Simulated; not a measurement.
# Al6Ni4La2, LDA with spin-orbit coupling: a self-consistent calculation at fixed positions

Program: an electronic-structure code (development build), plane waves with its own PAW datasets. The cell is strained, with displaced atoms. It was generated, and needn't be a real material.

## Input

Lengths are in Å, energies in eV and positions fractional. Keys for the starting density, mixing and convergence are left out.

```yaml
crystal:
  lattice:
    - [4.97462, 3.812879, -0.019077]
    - [5.066776, -3.932549, 0.003872]
    - [0.007678, 0.015049, -5.171103]
  atoms:
    - { symbol: Al, position: [0.472588, 0.907527, 0.768052] }
    - { symbol: Al, position: [0.516409, 0.097437, 0.27441] }
    - { symbol: Al, position: [0.928849, 0.50725, 0.26209] }
    - { symbol: Al, position: [0.059696, 0.521596, 0.732966] }
    - { symbol: Ni, position: [0.250904, 0.189143, 0.018112] }
    - { symbol: Ni, position: [0.775336, 0.831148, 0.523188] }
    - { symbol: Ni, position: [0.779292, 0.806041, 0.020102] }
    - { symbol: Ni, position: [0.196377, 0.198543, 0.497847] }
    - { symbol: Al, position: [0.059934, 0.936489, 0.721211] }
    - { symbol: Al, position: [0.949932, 0.057632, 0.237628] }
    - { symbol: La, position: [0.649155, 0.351241, 0.757705] }
    - { symbol: La, position: [0.349941, 0.669576, 0.258989] }
kpoints:
  mp_grid: { grid: [3, 3, 4], shift: [0.0, 0.5, 0.0] }
magnetization:
  noncollinear: true
  spin_orbit: true
scf:
  occupations: { method: gaussian, width: 0.0209 }
hamiltonian:
  pseudopotentials: { kind: paw_fr }
  xc: lda
basis:
  ecutwfc: 420
```

## Result

- Free energy: -38340.8286 eV per cell, -3195.0691 eV per atom (its zero depends on the PAW datasets)
- Energy extrapolated to zero smearing: -38340.8267 eV per cell
- Valence electrons: 112
- k-points at the start of the run: 19
- Spin: spinor wavefunctions, with every site's spin moment under 0.01 μB

Electrons near each atom are the smooth valence density's integral over a sphere (radii in Å: Al 1.40, Ni 1.38, La 1.40). The spheres may overlap, only waves up to 11 Å⁻¹ are summed, and the values aren't ionic charges.

| Atom | Electrons |
|---|---|
| Al 1 | 2.59 |
| Al 2 | 2.72 |
| Al 3 | 2.33 |
| Al 4 | 2.33 |
| Ni 5 | 17.96 |
| Ni 6 | 18.10 |
| Ni 7 | 18.00 |
| Ni 8 | 18.05 |
| Al 9 | 2.45 |
| Al 10 | 2.40 |
| La 11 | 8.24 |
| La 12 | 8.28 |

Long-wave Fourier components of the smooth valence density, as its integral over the cell times exp(-iG·r), in electrons:

| h k l | d, Å | Re | Im |
|---|---|---|---|
| 0 1 0 | 6.204 | 19.7 | -0.08 |
| 1 0 0 | 6.062 | 4.89 | 0.28 |
| 0 0 1 | 5.171 | -0.72 | -1.78 |
| 1 1 0 | 5.020 | -42.1 | 1.58 |
| 0 1 -1 | 3.978 | -6.95 | 1.88 |
| 0 1 1 | 3.966 | 4.35 | 0.02 |
| 1 0 1 | 3.947 | -14.7 | -0.28 |
| 1 0 -1 | 3.922 | 4.57 | -0.13 |
| 1 -1 0 | 3.872 | 51.6 | 1.43 |
| 1 1 1 | 3.607 | -4.47 | 3.66 |
| 1 1 -1 | 3.596 | -1.71 | 0.18 |
| 1 -1 1 | 3.108 | 6.30 | -9.23 |
| 0 2 0 | 3.102 | -39.9 | 3.09 |
| 1 2 0 | 3.099 | -46.7 | 4.09 |

This state isn't known to be the ground state.
